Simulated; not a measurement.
# Bi6Cl2O8, PBE: a self-consistent calculation at fixed positions

Program: an electronic-structure code (development build), plane waves with its own PAW datasets. The cell is strained, with displaced atoms. It was generated, and needn't be a real material.

## Input

Lengths are in Å, energies in eV and positions fractional. Keys for the starting density, mixing and convergence are left out.

```yaml
crystal:
  lattice:
    - [0.079744, 5.649101, -0.021775]
    - [5.669479, 0.080419, -0.036914]
    - [-2.489003, 2.823619, -9.484805]
  atoms:
    - { symbol: Bi, position: [0.762797, 0.180349, 0.965234] }
    - { symbol: Bi, position: [0.35102, 0.759064, 0.982143] }
    - { symbol: Bi, position: [0.351398, 0.06615, 0.676871] }
    - { symbol: Bi, position: [0.042028, 0.401658, 0.278562] }
    - { symbol: Bi, position: [0.633898, 0.920091, 0.295124] }
    - { symbol: Bi, position: [0.973173, 0.556912, 0.704387] }
    - { symbol: Cl, position: [0.515588, 0.499722, 0.481899] }
    - { symbol: Cl, position: [0.022887, 0.024159, 0.503907] }
    - { symbol: O, position: [0.105064, 0.393052, 0.838634] }
    - { symbol: O, position: [0.947231, 0.04215, 0.174727] }
    - { symbol: O, position: [0.882486, 0.594456, 0.169131] }
    - { symbol: O, position: [0.025788, 0.916711, 0.842386] }
    - { symbol: O, position: [0.63128, 0.542339, 0.880801] }
    - { symbol: O, position: [0.527427, 0.021443, 0.144873] }
    - { symbol: O, position: [0.336203, 0.468342, 0.129332] }
    - { symbol: O, position: [0.456493, 0.044247, 0.878565] }
kpoints:
  mp_grid: { grid: [4, 4, 2], shift: [0.5, 0.5, 0.0] }
magnetization:
  spin_polarized: false
scf:
  occupations: { method: fermi_dirac }
  lower_state_search: "off"
hamiltonian:
  pseudopotentials: { kind: paw }
  xc: pbe
basis:
  ecutwfc: 420
```

## Result

- Free energy: -81072.1468 eV per cell, -5067.0092 eV per atom (its zero depends on the PAW datasets)
- Energy extrapolated to zero smearing: -81072.1254 eV per cell
- Valence electrons: 152
- k-points at the start of the run: 16
- Spin: not polarised

Electrons near each atom are the smooth valence density's integral over a sphere (radii in Å: Bi 1.40, Cl 1.28, O 0.95). The spheres may overlap, only waves up to 11 Å⁻¹ are summed, and the values aren't ionic charges.

| Atom | Electrons |
|---|---|
| Bi 1 | 12.79 |
| Bi 2 | 13.05 |
| Bi 3 | 12.56 |
| Bi 4 | 12.95 |
| Bi 5 | 12.98 |
| Bi 6 | 12.74 |
| Cl 7 | 6.17 |
| Cl 8 | 6.17 |
| O 9 | 5.60 |
| O 10 | 5.63 |
| O 11 | 5.62 |
| O 12 | 5.69 |
| O 13 | 5.77 |
| O 14 | 5.69 |
| O 15 | 5.60 |
| O 16 | 5.65 |

Long-wave Fourier components of the smooth valence density, as its integral over the cell times exp(-iG·r), in electrons:

| h k l | d, Å | Re | Im |
|---|---|---|---|
| 0 0 1 | 9.490 | 26.0 | 1.15 |
| 0 1 0 | 5.485 | 7.17 | -2.53 |
| 1 0 1 | 5.424 | 6.32 | 5.07 |
| 1 0 0 | 5.402 | 3.82 | 0.15 |
| 0 1 -1 | 5.371 | 2.06 | 2.17 |
| 0 0 2 | 4.745 | -15.7 | 4.06 |
| 0 1 1 | 4.303 | 3.18 | 1.55 |
| 1 0 2 | 4.229 | -30.9 | -3.38 |
| 1 0 -1 | 4.198 | -20.5 | 1.64 |
| 0 1 -2 | 4.141 | 5.30 | 1.15 |
| 1 1 0 | 4.056 | -17.2 | -4.75 |
| 1 -1 1 | 3.944 | 13.0 | 6.58 |
| 1 1 1 | 3.775 | 22.1 | 5.65 |
| 1 1 -1 | 3.686 | 5.63 | -1.52 |

This state isn't known to be the ground state.
